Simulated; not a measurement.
# PrCo2Si2, PBE: a self-consistent calculation at fixed positions

Program: an electronic-structure code (development build), plane waves with its own PAW datasets. The cell is a known structure type with other elements put in, then strained and with its atoms displaced. It was generated, and needn't be a real material.

## Input

Lengths are in Å, energies in eV and positions fractional. Keys for the starting density, mixing and convergence are left out.

```yaml
crystal:
  lattice:
    - [0.008226, 4.021403, -0.017707]
    - [3.963172, 0.008226, 0.002942]
    - [1.982136, 2.036256, -4.875088]
  atoms:
    - { symbol: Pr, position: [0.990681, 0.982738, 0.993102] }
    - { symbol: Co, position: [0.722496, 0.244464, 0.527702] }
    - { symbol: Co, position: [0.261433, 0.733317, 0.515952] }
    - { symbol: Si, position: [0.381499, 0.405678, 0.241284] }
    - { symbol: Si, position: [0.619776, 0.586389, 0.795307] }
kpoints:
  mp_grid: { grid: [5, 5, 4], shift: [0.5, 0.5, 0.0] }
magnetization:
  spin_polarized: false
scf:
  occupations: { method: fermi_dirac }
  lower_state_search: "off"
hamiltonian:
  pseudopotentials: { kind: paw }
  xc: pbe
basis:
  ecutwfc: 420
```

## Result

- Free energy: -18461.1027 eV per cell, -3692.2205 eV per atom (its zero depends on the PAW datasets)
- Energy extrapolated to zero smearing: -18460.9109 eV per cell
- Valence electrons: 55
- k-points at the start of the run: 51
- Spin: not polarised

Electrons near each atom are the smooth valence density's integral over a sphere (radii in Å: Pr 1.40, Co 1.39, Si 1.40). The spheres may overlap, only waves up to 11 Å⁻¹ are summed, and the values aren't ionic charges.

| Atom | Electrons |
|---|---|
| Pr 1 | 10.51 |
| Co 2 | 16.78 |
| Co 3 | 16.78 |
| Si 4 | 3.80 |
| Si 5 | 3.86 |

Long-wave Fourier components of the smooth valence density, as its integral over the cell times exp(-iG·r), in electrons:

| h k l | d, Å | Re | Im |
|---|---|---|---|
| 0 0 1 | 4.868 | -19.8 | 4.42 |
| 1 0 1 | 3.728 | 6.80 | 0.90 |
| 1 0 0 | 3.705 | 1.24 | 0.29 |
| 0 1 0 | 3.673 | 3.22 | 0.66 |
| 0 1 1 | 3.669 | 6.78 | 1.18 |
| 1 1 1 | 2.829 | -17.7 | 1.28 |
| 1 -1 0 | 2.817 | -17.3 | 0.16 |
| 1 0 2 | 2.536 | 3.55 | 0.73 |
| 1 0 -1 | 2.514 | 8.24 | 0.81 |
| 0 1 -1 | 2.513 | 4.42 | 0.32 |
| 0 1 2 | 2.509 | 2.21 | 1.17 |
| 1 1 2 | 2.451 | 25.9 | -2.47 |
| 1 -1 1 | 2.446 | 26.1 | -3.53 |
| 1 1 0 | 2.440 | 26.1 | 3.31 |

This state isn't known to be the ground state.
